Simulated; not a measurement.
# Sb4Co2, PBE: a self-consistent calculation at fixed positions

Program: an electronic-structure code (development build), plane waves with its own PAW datasets. The cell is a known structure type with other elements put in, at an estimated volume. It was generated, and needn't be a real material.

## Input

Lengths are in Å, energies in eV and positions fractional. Keys for the starting density, mixing and convergence are left out.

```yaml
crystal:
  lattice:
    - [-3.27399082, 3.27399082, 2.85780372]
    - [3.27399082, -3.27399082, 2.85780372]
    - [3.27399082, 3.27399082, -2.85780372]
  atoms:
    - { symbol: Sb, position: [0.65159, 0.15159, 0.80318] }
    - { symbol: Sb, position: [0.15159, 0.34841, 0.5] }
    - { symbol: Sb, position: [0.34841, 0.84841, 0.19682] }
    - { symbol: Sb, position: [0.84841, 0.65159, 0.5] }
    - { symbol: Co, position: [0.25, 0.25, 0.0] }
    - { symbol: Co, position: [0.75, 0.75, 0.0] }
kpoints:
  mp_grid: { grid: [4, 4, 4], shift: [0.0, 0.0, 0.0] }
magnetization:
  spin_polarized: false
scf:
  occupations: { method: fermi_dirac }
hamiltonian:
  pseudopotentials: { kind: paw }
  xc: pbe
basis:
  ecutwfc: 420
```

## Result

- Free energy: -36189.0863 eV per cell, -6031.5144 eV per atom (its zero depends on the PAW datasets)
- Energy extrapolated to zero smearing: -36189.0042 eV per cell
- Valence electrons: 94
- k-points at the start of the run: 13
- Spin: not polarised

Electrons near each atom are the smooth valence density's integral over a sphere (radii in Å: Sb 1.40, Co 1.39). The spheres may overlap, only waves up to 11 Å⁻¹ are summed, and the values aren't ionic charges.

| Atom | Electrons |
|---|---|
| Sb 1 | 13.04 |
| Sb 2 | 13.04 |
| Sb 3 | 13.04 |
| Sb 4 | 13.04 |
| Co 5 | 16.42 |
| Co 6 | 16.42 |

Long-wave Fourier components of the smooth valence density, as the integral over the cell of the density times exp(-iG·r), in electrons:

| h k l | d, Å | Re | Im |
|---|---|---|---|
| 1 -1 0 | 4.630 | 14.1 | 0.00 |
| 0 0 1 | 4.630 | 14.1 | 0.00 |
| 1 -1 -1 | 3.274 | 13.9 | 0.00 |
| 1 -1 1 | 3.274 | 13.9 | 0.00 |
| 1 1 -1 | 2.858 | 9.31 | 0.00 |
| 1 -2 0 | 2.606 | -24.0 | 0.00 |
| 0 1 1 | 2.606 | 24.0 | 0.00 |
| 0 1 -2 | 2.606 | -24.0 | 0.00 |
| 1 0 1 | 2.606 | -24.0 | 0.00 |
| 1 0 -2 | 2.606 | 24.0 | 0.00 |
| 1 -2 1 | 2.606 | 24.0 | 0.00 |
| 2 -1 0 | 2.606 | 24.0 | 0.00 |
| 2 -1 -1 | 2.606 | -24.0 | 0.00 |
| 0 2 -1 | 2.432 | -32.0 | 0.00 |

This state isn't known to be the ground state. Spin polarisation was switched off, and a magnetic state may lie much lower.
